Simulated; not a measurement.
# NbF6Cs2, PBE: a self-consistent calculation at fixed positions

Program: an electronic-structure code (development build), plane waves with its own PAW datasets. The cell matches entry 4030278 of the Crystallography Open Database, at 0.971 times its volume per atom.

## Input

Lengths are in Å, energies in eV and positions fractional. Keys for the starting density, mixing and convergence are left out.

```yaml
crystal:
  lattice:
    - [3.15215, 5.459679, 0.0]
    - [-3.15215, 5.459679, 0.0]
    - [0.0, 0.0, 4.952883]
  atoms:
    - { symbol: Nb, position: [0.0, 0.0, 0.0] }
    - { symbol: F, position: [0.136, 0.728, 0.2] }
    - { symbol: F, position: [0.136, 0.136, 0.2] }
    - { symbol: F, position: [0.728, 0.136, 0.2] }
    - { symbol: F, position: [0.864, 0.272, 0.8] }
    - { symbol: F, position: [0.272, 0.864, 0.8] }
    - { symbol: F, position: [0.864, 0.864, 0.8] }
    - { symbol: Cs, position: [0.33333, 0.33334, 0.69] }
    - { symbol: Cs, position: [0.66667, 0.66666, 0.31] }
kpoints:
  mp_grid: { grid: [4, 4, 4], shift: [0.0, 0.0, 0.5] }
magnetization:
  spin_polarized: false
scf:
  occupations: { method: fermi_dirac }
  lower_state_search: "off"
hamiltonian:
  pseudopotentials: { kind: paw }
  xc: pbe
basis:
  ecutwfc: 420
```

## Result

- Free energy: -20750.1997 eV per cell, -2305.5777 eV per atom (its zero depends on the PAW datasets)
- Energy extrapolated to zero smearing: -20750.0896 eV per cell
- Valence electrons: 73
- k-points at the start of the run: 10
- Spin: not polarised

Electrons near each atom are the smooth valence density's integral over a sphere (radii in Å: Nb 1.40, F 0.96, Cs 1.40). The spheres may overlap, only waves up to 11 Å⁻¹ are summed, and the values aren't ionic charges.

| Atom | Electrons |
|---|---|
| Nb 1 | 14.35 |
| F 2 | 6.85 |
| F 3 | 6.85 |
| F 4 | 6.85 |
| F 5 | 6.85 |
| F 6 | 6.85 |
| F 7 | 6.85 |
| Cs 8 | 6.70 |
| Cs 9 | 6.70 |

Long-wave Fourier components of the smooth valence density, as its integral over the cell times exp(-iG·r), in electrons:

| h k l | d, Å | Re | Im |
|---|---|---|---|
| 0 1 0 | 5.460 | 19.5 | 0.00 |
| 1 0 0 | 5.460 | 19.5 | 0.00 |
| 1 1 0 | 5.460 | 19.5 | 0.00 |
| 0 0 1 | 4.953 | 17.5 | 0.00 |
| 0 1 1 | 3.668 | 14.7 | 0.00 |
| 0 1 -1 | 3.668 | 13.1 | 0.00 |
| 1 0 1 | 3.668 | 14.7 | 0.00 |
| 1 0 -1 | 3.668 | 13.1 | 0.00 |
| 1 1 1 | 3.668 | 13.1 | 0.00 |
| 1 1 -1 | 3.668 | 14.7 | 0.00 |
| 1 -1 0 | 3.152 | 6.06 | 0.00 |
| 1 2 0 | 3.152 | 6.06 | 0.00 |
| 2 1 0 | 3.152 | 6.06 | 0.00 |
| 0 2 0 | 2.730 | -9.24 | 0.00 |

This state isn't known to be the ground state.
